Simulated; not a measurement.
# Br6Cr2Cs2, PBE: a self-consistent calculation at fixed positions

Program: an electronic-structure code (development build), plane waves with its own PAW datasets. The cell is strained, with displaced atoms. It was generated, and needn't be a real material.

## Input

Lengths are in Å, energies in eV and positions fractional. Keys for the starting density, mixing and convergence are left out.

```yaml
crystal:
  lattice:
    - [3.777396, 6.756508, 0.038648]
    - [-3.827548, 6.785464, -0.092727]
    - [0.112643, -0.02677, 6.643852]
  atoms:
    - { symbol: Br, position: [0.188723, 0.662842, 0.273525] }
    - { symbol: Br, position: [0.31716, 0.856087, 0.767722] }
    - { symbol: Br, position: [0.173752, 0.165859, 0.272774] }
    - { symbol: Br, position: [0.854852, 0.311241, 0.773241] }
    - { symbol: Br, position: [0.673929, 0.169409, 0.265463] }
    - { symbol: Br, position: [0.840162, 0.825558, 0.760761] }
    - { symbol: Cr, position: [0.986438, 0.003466, 0.004563] }
    - { symbol: Cr, position: [0.993307, 0.012913, 0.49228] }
    - { symbol: Cs, position: [0.340972, 0.335263, 0.746095] }
    - { symbol: Cs, position: [0.661512, 0.665156, 0.248726] }
kpoints:
  mp_grid: { grid: [3, 3, 3], shift: [0.0, 0.5, 0.5] }
magnetization:
  spin_polarized: false
scf:
  occupations: { method: fermi_dirac }
  lower_state_search: "off"
hamiltonian:
  pseudopotentials: { kind: paw }
  xc: pbe
basis:
  ecutwfc: 420
```

## Result

- Free energy: -34803.4088 eV per cell, -3480.3409 eV per atom (its zero depends on the PAW datasets)
- Energy extrapolated to zero smearing: -34803.1313 eV per cell
- Valence electrons: 88
- k-points at the start of the run: 14
- Spin: not polarised

Electrons near each atom are the smooth valence density's integral over a sphere (radii in Å: Br 1.40, Cr 1.40, Cs 1.40). The spheres may overlap, only waves up to 11 Å⁻¹ are summed, and the values aren't ionic charges.

| Atom | Electrons |
|---|---|
| Br 1 | 6.04 |
| Br 2 | 6.06 |
| Br 3 | 6.04 |
| Br 4 | 6.08 |
| Br 5 | 6.07 |
| Br 6 | 6.04 |
| Cr 7 | 12.84 |
| Cr 8 | 12.84 |
| Cs 9 | 6.68 |
| Cs 10 | 6.68 |

Long-wave Fourier components of the smooth valence density, as its integral over the cell times exp(-iG·r), in electrons:

| h k l | d, Å | Re | Im |
|---|---|---|---|
| 1 1 0 | 6.771 | 25.4 | -0.21 |
| 0 1 0 | 6.649 | 25.1 | -2.05 |
| 0 0 1 | 6.641 | -0.48 | -0.94 |
| 1 0 0 | 6.608 | 24.4 | 0.40 |
| 0 1 -1 | 4.780 | -1.26 | 1.06 |
| 1 1 -1 | 4.760 | 1.82 | 1.39 |
| 1 0 1 | 4.746 | 1.33 | 2.70 |
| 1 1 1 | 4.723 | -1.47 | -1.77 |
| 1 0 -1 | 4.625 | -1.22 | 1.11 |
| 0 1 1 | 4.621 | 1.42 | 1.56 |
| 1 2 0 | 3.894 | 21.8 | -2.35 |
| 2 1 0 | 3.869 | 21.6 | 0.64 |
| 1 -1 0 | 3.801 | 21.9 | 2.76 |
| 1 2 -1 | 3.395 | -1.56 | 2.27 |

This state isn't known to be the ground state.
